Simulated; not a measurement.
# Rb2Hg2N6O12, r2SCAN: a self-consistent calculation at fixed positions

Program: an electronic-structure code (development build), plane waves with its own PAW datasets. The cell is a crystal's, with a point defect. It was generated, and needn't be a real material.

## Input

Lengths are in Å, energies in eV and positions fractional. Keys for the starting density, mixing and convergence are left out.

```yaml
crystal:
  lattice:
    - [5.693683, -0.110753, -5.46661]
    - [0.003786, 5.331135, 0.114539]
    - [5.453758, 0.118325, 5.226685]
  atoms:
    - { symbol: Rb, position: [0.014783, 0.018867, 0.98294] }
    - { symbol: Rb, position: [0.493216, 0.995389, 0.495457] }
    - { symbol: Hg, position: [0.004996, 0.503707, 0.510816] }
    - { symbol: Hg, position: [0.491635, 0.493065, 0.996752] }
    - { symbol: "N", position: [0.246525, 0.504016, 0.753864] }
    - { symbol: "N", position: [0.749702, 0.496206, 0.239934] }
    - { symbol: "N", position: [0.99092, 0.999291, 0.491868] }
    - { symbol: O, position: [0.490916, 0.988333, 0.01404] }
    - { symbol: "N", position: [0.254415, 0.511407, 0.25739] }
    - { symbol: "N", position: [0.767839, 0.497302, 0.74319] }
    - { symbol: "N", position: [0.238838, 0.232289, 0.75904] }
    - { symbol: O, position: [0.763992, 0.238448, 0.229291] }
    - { symbol: O, position: [0.248944, 0.774774, 0.752404] }
    - { symbol: O, position: [0.751313, 0.76333, 0.23269] }
    - { symbol: O, position: [0.134771, 0.018361, 0.380467] }
    - { symbol: O, position: [0.635789, 0.983258, 0.875254] }
    - { symbol: O, position: [0.369914, 0.995618, 0.112862] }
    - { symbol: O, position: [0.876129, 0.010952, 0.634598] }
    - { symbol: O, position: [0.119999, 0.487752, 0.115618] }
    - { symbol: O, position: [0.627977, 0.494025, 0.630788] }
    - { symbol: O, position: [0.388909, 0.526322, 0.375786] }
    - { symbol: O, position: [0.876638, 0.48765, 0.881075] }
kpoints:
  mp_grid: { grid: [3, 4, 3], shift: [0.5, 0.0, 0.0] }
magnetization:
  spin_polarized: false
scf:
  occupations: { method: fermi_dirac }
  lower_state_search: "off"
hamiltonian:
  pseudopotentials: { kind: paw }
  xc: r2scan
basis:
  ecutwfc: 500
```

## Result

- Free energy: -43291.4094 eV per cell, -1967.7913 eV per atom (its zero depends on the PAW datasets)
- Energy extrapolated to zero smearing: -43291.0139 eV per cell
- Valence electrons: 160
- k-points at the start of the run: 19
- Spin: not polarised

Electrons near each atom are the smooth valence density's integral over a sphere (radii in Å: Rb 1.40, Hg 1.40, N 1.02, O 0.95). The spheres may overlap, only waves up to 11 Å⁻¹ are summed, and the values aren't ionic charges.

| Atom | Electrons |
|---|---|
| Rb 1 | 7.50 |
| Rb 2 | 7.46 |
| Hg 3 | 18.46 |
| Hg 4 | 18.50 |
| N 5 | 4.89 |
| N 6 | 5.01 |
| N 7 | 5.15 |
| O 8 | 6.16 |
| N 9 | 4.79 |
| N 10 | 5.07 |
| N 11 | 4.61 |
| O 12 | 5.57 |
| O 13 | 5.53 |
| O 14 | 5.51 |
| O 15 | 5.60 |
| O 16 | 5.39 |
| O 17 | 6.05 |
| O 18 | 5.61 |
| O 19 | 5.43 |
| O 20 | 5.55 |
| O 21 | 5.57 |
| O 22 | 5.62 |

Long-wave Fourier components of the smooth valence density, as the integral over the cell of the density times exp(-iG·r), in electrons:

| h k l | d, Å | Re | Im |
|---|---|---|---|
| 1 0 0 | 7.884 | 0.43 | -1.24 |
| 0 0 1 | 7.545 | 3.71 | 1.42 |
| 1 0 1 | 5.570 | -30.2 | 3.00 |
| 1 0 -1 | 5.339 | -28.1 | -2.85 |
| 0 1 0 | 5.327 | -25.7 | 0.35 |
| 1 -1 0 | 4.476 | -2.91 | 2.55 |
| 0 1 1 | 4.420 | 0.61 | -2.54 |
| 1 1 0 | 4.354 | 0.45 | -3.45 |
| 0 1 -1 | 4.287 | 1.48 | -1.07 |
| 2 0 0 | 3.942 | 15.5 | 2.13 |
| 1 1 1 | 3.855 | 12.4 | 0.30 |
| 1 -1 -1 | 3.855 | 11.1 | 1.94 |
| 1 -1 1 | 3.844 | 14.7 | -0.70 |
| 0 0 2 | 3.772 | 16.7 | -2.22 |

This state isn't known to be the ground state.
